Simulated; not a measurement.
# Ni4Sr4Cu4, a composed functional: a self-consistent calculation at fixed positions

Program: an electronic-structure code (development build), plane waves with its own PAW datasets. The cell is a known structure type with other elements put in, at an estimated volume. It was generated, and needn't be a real material.

## Input

Lengths are in Å, energies in eV and positions fractional. Keys for the starting density, mixing and convergence are left out.

```yaml
crystal:
  lattice:
    - [0.0, 0.0, 5.19688841]
    - [4.93537496, -4.93537496, 2.59844471]
    - [4.93537496, 4.93537496, -2.59844471]
  atoms:
    - { symbol: Ni, position: [0.75, 0.18, 0.18] }
    - { symbol: Ni, position: [0.07, 0.18, 0.82] }
    - { symbol: Ni, position: [0.75, 0.82, 0.82] }
    - { symbol: Ni, position: [0.43, 0.82, 0.18] }
    - { symbol: Sr, position: [0.25, 0.18, 0.18] }
    - { symbol: Sr, position: [0.57, 0.18, 0.82] }
    - { symbol: Sr, position: [0.25, 0.82, 0.82] }
    - { symbol: Sr, position: [0.93, 0.82, 0.18] }
    - { symbol: Cu, position: [0.897, 0.203, 0.497] }
    - { symbol: Cu, position: [0.9, 0.497, 0.797] }
    - { symbol: Cu, position: [0.603, 0.797, 0.503] }
    - { symbol: Cu, position: [0.6, 0.503, 0.203] }
kpoints:
  mp_grid: { grid: [4, 3, 3], shift: [0.0, 0.0, 0.0] }
magnetization:
  spin_polarized: false
scf:
  occupations: { method: fermi_dirac }
  lower_state_search: "off"
hamiltonian:
  pseudopotentials: { kind: paw }
  xc: { exchange: r2scan, correlation: pbesol }
basis:
  ecutwfc: 500
```

## Result

- Free energy: -64180.5049 eV per cell, -5348.3754 eV per atom (its zero depends on the PAW datasets)
- Energy extrapolated to zero smearing: -64180.4173 eV per cell
- Valence electrons: 188
- k-points at the start of the run: 19
- Spin: not polarised

Electrons near each atom are the smooth valence density's integral over a sphere (radii in Å: Ni 1.38, Sr 1.40, Cu 1.40). The spheres may overlap, only waves up to 11 Å⁻¹ are summed, and the values aren't ionic charges.

| Atom | Electrons |
|---|---|
| Ni 1 | 18.01 |
| Ni 2 | 18.01 |
| Ni 3 | 18.01 |
| Ni 4 | 18.01 |
| Sr 5 | 8.32 |
| Sr 6 | 8.31 |
| Sr 7 | 8.32 |
| Sr 8 | 8.31 |
| Cu 9 | 18.53 |
| Cu 10 | 18.53 |
| Cu 11 | 18.53 |
| Cu 12 | 18.53 |

Long-wave Fourier components of the smooth valence density, as its integral over the cell times exp(-iG·r), in electrons:

| h k l | d, Å | Re | Im |
|---|---|---|---|
| 0 1 0 | 6.980 | 17.8 | 0.00 |
| 0 0 1 | 6.980 | 17.8 | 0.00 |
| 0 1 1 | 4.935 | -2.99 | 0.00 |
| 0 1 -1 | 4.935 | -2.99 | 0.00 |
| 1 0 0 | 4.598 | 0.00 | 50.7 |
| 1 1 0 | 4.598 | 0.00 | -50.7 |
| 1 0 -1 | 4.598 | 0.00 | -50.7 |
| 1 1 -1 | 4.598 | 0.00 | 50.7 |
| 0 2 0 | 3.490 | -45.8 | 0.00 |
| 0 0 2 | 3.490 | -45.8 | 0.00 |
| 1 1 1 | 3.364 | 0.00 | -30.8 |
| 1 2 0 | 3.364 | 0.00 | -29.5 |
| 1 -1 -1 | 3.364 | 0.00 | -29.5 |
| 1 0 1 | 3.364 | 0.00 | 29.5 |

This state isn't known to be the ground state.
